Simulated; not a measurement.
# RbTi2Sb2, PBE: a self-consistent calculation at fixed positions

Program: an electronic-structure code (development build), plane waves with its own PAW datasets. The cell is a known structure type with other elements put in, at an estimated volume. It was generated, and needn't be a real material.

## Input

Lengths are in Å, energies in eV and positions fractional. Keys for the starting density, mixing and convergence are left out.

```yaml
crystal:
  lattice:
    - [0.0, 4.200445, 0.0]
    - [4.200445, 0.0, 0.0]
    - [2.100223, 2.100223, -7.650034]
  atoms:
    - { symbol: Rb, position: [0.0, 0.0, 0.0] }
    - { symbol: Ti, position: [0.75, 0.25, 0.5] }
    - { symbol: Ti, position: [0.25, 0.75, 0.5] }
    - { symbol: Sb, position: [0.37, 0.37, 0.26] }
    - { symbol: Sb, position: [0.63, 0.63, 0.74] }
kpoints:
  mp_grid: { grid: [5, 5, 3], shift: [0.0, 0.0, 0.5] }
magnetization:
  spin_polarized: false
scf:
  occupations: { method: fermi_dirac }
  lower_state_search: "off"
hamiltonian:
  pseudopotentials: { kind: paw }
  xc: pbe
basis:
  ecutwfc: 420
```

## Result

- Free energy: -21237.1032 eV per cell, -4247.4206 eV per atom (its zero depends on the PAW datasets)
- Energy extrapolated to zero smearing: -21236.9909 eV per cell
- Valence electrons: 63
- k-points at the start of the run: 24
- Spin: not polarised

Electrons near each atom are the smooth valence density's integral over a sphere (radii in Å: Rb 1.40, Ti 1.40, Sb 1.40). The spheres may overlap, only waves up to 11 Å⁻¹ are summed, and the values aren't ionic charges.

| Atom | Electrons |
|---|---|
| Rb 1 | 7.49 |
| Ti 2 | 10.82 |
| Ti 3 | 10.82 |
| Sb 4 | 13.30 |
| Sb 5 | 13.30 |

Long-wave Fourier components of the smooth valence density, as its integral over the cell times exp(-iG·r), in electrons:

| h k l | d, Å | Re | Im |
|---|---|---|---|
| 0 0 1 | 7.650 | -15.9 | 0.00 |
| 0 1 0 | 4.051 | -9.38 | 0.00 |
| 0 1 1 | 4.051 | -9.38 | 0.00 |
| 1 0 0 | 4.051 | -9.38 | 0.00 |
| 1 0 1 | 4.051 | -9.38 | 0.00 |
| 0 0 2 | 3.825 | 1.37 | 0.00 |
| 0 1 2 | 3.242 | 19.2 | 0.00 |
| 0 1 -1 | 3.242 | 19.2 | 0.00 |
| 1 0 2 | 3.242 | 19.2 | 0.00 |
| 1 0 -1 | 3.242 | 19.2 | 0.00 |
| 1 1 1 | 2.970 | 7.49 | 0.00 |
| 1 -1 0 | 2.970 | 7.49 | 0.00 |
| 1 1 0 | 2.769 | 16.2 | 0.00 |
| 1 1 2 | 2.769 | 16.2 | 0.00 |

This state isn't known to be the ground state.
